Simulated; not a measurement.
# CdCrF6, a composed functional: a self-consistent calculation at fixed positions

Program: an electronic-structure code (development build), plane waves with its own PAW datasets. The cell is a slab in vacuum. It was generated, and needn't be a real material.

## Input

Lengths are in Å, energies in eV and positions fractional. Keys for the starting density, mixing and convergence are left out.

```yaml
crystal:
  lattice:
    - [5.187511, 0.0, 0.0]
    - [0.00504, -5.546255, 0.0]
    - [0.0, 0.0, 14.326341]
  atoms:
    - { symbol: Cd, position: [0.84782, 0.173901, 0.17856] }
    - { symbol: Cr, position: [0.371178, 0.688585, 0.177699] }
    - { symbol: F, position: [0.661085, 0.53488, 0.13465] }
    - { symbol: F, position: [0.194391, 0.365885, 0.223616] }
    - { symbol: F, position: [0.154158, 0.680757, 0.091624] }
    - { symbol: F, position: [0.112034, 0.875, 0.225637] }
    - { symbol: F, position: [0.537701, 0.990054, 0.155785] }
    - { symbol: F, position: [0.011328, 0.18645, 0.037935] }
kpoints:
  mp_grid: { grid: [4, 3, 1], shift: [0.5, 0.5, 0.0] }
magnetization:
  spin_polarized: false
scf:
  occupations: { method: fermi_dirac }
  lower_state_search: "off"
hamiltonian:
  pseudopotentials: { kind: paw }
  xc: { exchange: r2scan, correlation: pbesol }
basis:
  ecutwfc: 500
```

## Result

- Free energy: -16528.7922 eV per cell, -2066.0990 eV per atom (its zero depends on the PAW datasets)
- Energy extrapolated to zero smearing: -16528.6268 eV per cell
- Valence electrons: 76
- k-points at the start of the run: 6
- Spin: not polarised

Electrons near each atom are the smooth valence density's integral over a sphere (radii in Å: Cd 1.40, Cr 1.40, F 0.96). The spheres may overlap, only waves up to 11 Å⁻¹ are summed, and the values aren't ionic charges.

| Atom | Electrons |
|---|---|
| Cd 1 | 18.74 |
| Cr 2 | 14.63 |
| F 3 | 6.72 |
| F 4 | 6.70 |
| F 5 | 6.71 |
| F 6 | 6.77 |
| F 7 | 6.80 |
| F 8 | 6.62 |

Long-wave Fourier components of the smooth valence density, as its integral over the cell times exp(-iG·r), in electrons:

| h k l | d, Å | Re | Im |
|---|---|---|---|
| 0 0 1 | 14.326 | 37.9 | -59.7 |
| 0 0 2 | 7.163 | -26.3 | -50.6 |
| 0 1 0 | 5.546 | 3.79 | -3.21 |
| 1 0 0 | 5.188 | 9.68 | -3.85 |
| 0 1 1 | 5.172 | 0.01 | -4.98 |
| 0 1 -1 | 5.172 | 2.25 | 1.31 |
| 1 0 1 | 4.878 | 2.41 | -4.29 |
| 1 0 -1 | 4.878 | 8.55 | 4.83 |
| 0 0 3 | 4.775 | -40.8 | 1.97 |
| 0 1 2 | 4.385 | -2.01 | -1.33 |
| 0 1 -2 | 4.385 | -3.64 | 0.67 |
| 1 0 2 | 4.202 | 4.52 | 2.05 |
| 1 0 -2 | 4.202 | -0.70 | 3.17 |
| 1 1 0 | 3.790 | 26.0 | -8.29 |

This state isn't known to be the ground state.
